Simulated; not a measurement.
# Na2Sb2, HSE06: a self-consistent calculation at fixed positions

Program: an electronic-structure code (development build), plane waves with its own PAW datasets. The cell is a known structure type with other elements put in, at an estimated volume. It was generated, and needn't be a real material.

## Input

Lengths are in Å, energies in eV and positions fractional. Keys for the starting density, mixing and convergence are left out.

```yaml
crystal:
  lattice:
    - [4.895744, 0.0, 0.0]
    - [0.0, 4.895744, 0.0]
    - [0.0, 0.0, 4.694783]
  atoms:
    - { symbol: Na, position: [0.0, 0.5, 0.5] }
    - { symbol: Na, position: [0.5, 0.0, 0.5] }
    - { symbol: Sb, position: [0.0, 0.0, 0.0] }
    - { symbol: Sb, position: [0.5, 0.5, 0.0] }
kpoints:
  mp_grid: { grid: [2, 2, 2], shift: [0, 0, 0] }
magnetization:
  spin_polarized: false
scf:
  occupations: { method: fermi_dirac }
hamiltonian:
  pseudopotentials: { kind: paw }
  xc: hse06
basis:
  ecutwfc: 420
```

## Result

The hybrid ran on the mesh above. Its free energy and density were then corrected to a 4×4×4 mesh, by adding the change that a PBE run showed between the two meshes.

- Free energy: -15951.5097 eV per cell, -3987.8774 eV per atom (its zero depends on the PAW datasets)
- Valence electrons: 48
- k-points at the start of the run: 6
- Spin: not polarised

Electrons near each atom are the smooth valence density's integral over a sphere (radii in Å: Na 1.40, Sb 1.40). The spheres may overlap, only waves up to 11 Å⁻¹ are summed, and the values aren't ionic charges.

| Atom | Electrons |
|---|---|
| Na 1 | 8.24 |
| Na 2 | 8.24 |
| Sb 3 | 12.94 |
| Sb 4 | 12.94 |

Long-wave Fourier components of the smooth valence density, as the integral over the cell of the density times exp(-iG·r), in electrons:

| h k l | d, Å | Re | Im |
|---|---|---|---|
| 0 0 1 | 4.695 | 8.17 | 0.00 |
| 1 1 0 | 3.462 | 5.82 | 0.00 |
| 1 -1 0 | 3.462 | 5.82 | 0.00 |
| 1 1 1 | 2.786 | 29.3 | 0.00 |
| 1 1 -1 | 2.786 | 29.3 | 0.00 |
| 1 -1 1 | 2.786 | 29.3 | 0.00 |
| 1 -1 -1 | 2.786 | 29.3 | 0.00 |
| 0 2 0 | 2.448 | 26.7 | 0.00 |
| 2 0 0 | 2.448 | 26.7 | 0.00 |
| 0 0 2 | 2.347 | 25.6 | 0.00 |
| 0 2 1 | 2.171 | 1.46 | 0.00 |
| 0 2 -1 | 2.171 | 1.46 | 0.00 |
| 2 0 1 | 2.171 | 1.46 | 0.00 |
| 2 0 -1 | 2.171 | 1.46 | 0.00 |

This state isn't known to be the ground state.
